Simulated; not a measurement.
# Eu2N2, PBEsol: a self-consistent calculation at fixed positions

Program: an electronic-structure code (development build), plane waves with its own PAW datasets. The cell is a known structure type with other elements put in, at an estimated volume. It was generated, and needn't be a real material.

## Input

Lengths are in Å, energies in eV and positions fractional. Keys for the starting density, mixing and convergence are left out.

```yaml
crystal:
  lattice:
    - [4.95777873, 2.47888936, 2.47888936]
    - [2.47888936, 4.95777873, 2.47888936]
    - [2.47888936, 2.47888936, 4.95777873]
  atoms:
    - { symbol: Eu, position: [0.0, 0.0, 0.0], spin: 6.0 }
    - { symbol: Eu, position: [0.5, 0.5, 0.5], spin: 6.0 }
    - { symbol: "N", position: [0.25, 0.25, 0.25] }
    - { symbol: "N", position: [0.75, 0.75, 0.75] }
kpoints:
  mp_grid: { grid: [6, 6, 6], shift: [0.0, 0.0, 0.0] }
magnetization:
  spin_polarized: true
scf:
  occupations: { method: fermi_dirac }
hamiltonian:
  pseudopotentials: { kind: paw }
  xc: pbesol
basis:
  ecutwfc: 420
```

## Result

- Free energy: -18090.4833 eV per cell, -4522.6208 eV per atom (its zero depends on the PAW datasets)
- Energy extrapolated to zero smearing: -18090.3752 eV per cell
- Valence electrons: 44
- k-points at the start of the run: 32
- Spin: collinear
- Total spin moment of the cell: about 12.0 μB

Electrons near each atom are the smooth valence density's integral over a sphere (radii in Å: Eu 1.40, N 1.02). The spheres may overlap, only waves up to 11 Å⁻¹ are summed, and the values aren't ionic charges. The spin moments are the program's own, from other spheres that don't overlap.

| Atom | Electrons | Spin moment, μB |
|---|---|---|
| Eu 1 | 14.91 | 6.10 |
| Eu 2 | 14.91 | 6.10 |
| N 3 | 4.76 | -0.37 |
| N 4 | 4.76 | -0.37 |

Long-wave Fourier components of the smooth valence density, as its integral over the cell times exp(-iG·r), in electrons:

| h k l | d, Å | Re | Im |
|---|---|---|---|
| 0 1 1 | 2.862 | 11.8 | 0.00 |
| 1 0 1 | 2.862 | 11.8 | 0.00 |
| 1 1 0 | 2.862 | 11.8 | 0.00 |
| 2 2 2 | 2.862 | 11.8 | 0.00 |
| 1 1 2 | 2.479 | 21.6 | 0.00 |
| 1 2 1 | 2.479 | 21.6 | 0.00 |
| 2 1 1 | 2.479 | 21.6 | 0.00 |
| 0 1 -1 | 1.753 | 12.2 | 0.00 |
| 1 0 -1 | 1.753 | 12.2 | 0.00 |
| 1 -1 0 | 1.753 | 12.2 | 0.00 |
| 3 3 2 | 1.753 | 12.2 | 0.00 |
| 2 3 3 | 1.753 | 12.2 | 0.00 |
| 3 2 3 | 1.753 | 12.2 | 0.00 |
| 0 0 2 | 1.495 | 4.40 | 0.00 |

This state isn't known to be the ground state.
